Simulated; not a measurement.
# LiIrF6, PBE: a self-consistent calculation at fixed positions

Program: an electronic-structure code (development build), plane waves with its own PAW datasets. The cell is strained, with displaced atoms. It was generated, and needn't be a real material.

## Input

Lengths are in Å, energies in eV and positions fractional. Keys for the starting density, mixing and convergence are left out.

```yaml
crystal:
  lattice:
    - [2.517362, 4.478248, 0.088285]
    - [-2.487313, 4.4609, 0.06222]
    - [-2.47394, 1.559156, 4.63391]
  atoms:
    - { symbol: Li, position: [0.541966, 0.017307, 0.506151] }
    - { symbol: Ir, position: [0.996655, 0.029466, 0.951503] }
    - { symbol: F, position: [0.272414, 0.1031, 0.757855] }
    - { symbol: F, position: [0.702005, 0.40616, 0.759467] }
    - { symbol: F, position: [0.871041, 0.923577, 0.729886] }
    - { symbol: F, position: [0.746472, 0.865336, 0.23624] }
    - { symbol: F, position: [0.352149, 0.549683, 0.225803] }
    - { symbol: F, position: [0.095826, 0.12964, 0.276618] }
kpoints:
  mp_grid: { grid: [4, 5, 4], shift: [0.5, 0.5, 0.5] }
magnetization:
  spin_polarized: true
scf:
  occupations: { method: fermi_dirac }
hamiltonian:
  pseudopotentials: { kind: paw }
  xc: pbe
basis:
  ecutwfc: 420
```

## Result

- Free energy: -16983.4391 eV per cell, -2122.9299 eV per atom (its zero depends on the PAW datasets)
- Energy extrapolated to zero smearing: -16983.4270 eV per cell
- Valence electrons: 62
- k-points at the start of the run: 40
- Spin: collinear
- Total spin moment of the cell: about 2.0 μB

Electrons near each atom are the smooth valence density's integral over a sphere (radii in Å: Li 1.40, Ir 1.40, F 0.96). The spheres may overlap, only waves up to 11 Å⁻¹ are summed, and the values aren't ionic charges. The spin moments are the program's own, from other spheres that don't overlap.

| Atom | Electrons | Spin moment, μB |
|---|---|---|
| Li 1 | 3.45 | 0.00 |
| Ir 2 | 18.25 | 0.55 |
| F 3 | 6.77 | 0.07 |
| F 4 | 7.26 | 0.26 |
| F 5 | 6.81 | 0.05 |
| F 6 | 6.64 | 0.03 |
| F 7 | 6.73 | 0.17 |
| F 8 | 6.60 | 0.02 |

Long-wave Fourier components of the smooth valence density, as the integral over the cell of the density times exp(-iG·r), in electrons:

| h k l | d, Å | Re | Im |
|---|---|---|---|
| 0 0 1 | 4.620 | 10.4 | 3.65 |
| 1 1 0 | 4.211 | 13.4 | -1.98 |
| 1 0 0 | 4.206 | 13.1 | 2.67 |
| 0 1 1 | 4.163 | 14.3 | 5.29 |
| 1 1 1 | 3.814 | 16.9 | 2.30 |
| 0 1 0 | 3.674 | 20.7 | -4.44 |
| 1 0 -1 | 3.660 | 16.7 | -4.00 |
| 1 0 1 | 2.751 | 3.02 | 2.52 |
| 0 1 2 | 2.721 | 6.88 | 5.94 |
| 1 1 -1 | 2.694 | 6.20 | -4.66 |
| 2 1 0 | 2.567 | 0.47 | -2.62 |
| 1 2 1 | 2.552 | -2.00 | 0.29 |
| 1 -1 -1 | 2.502 | -7.25 | 3.42 |
| 1 1 2 | 2.392 | 7.60 | 4.12 |

This state isn't known to be the ground state.
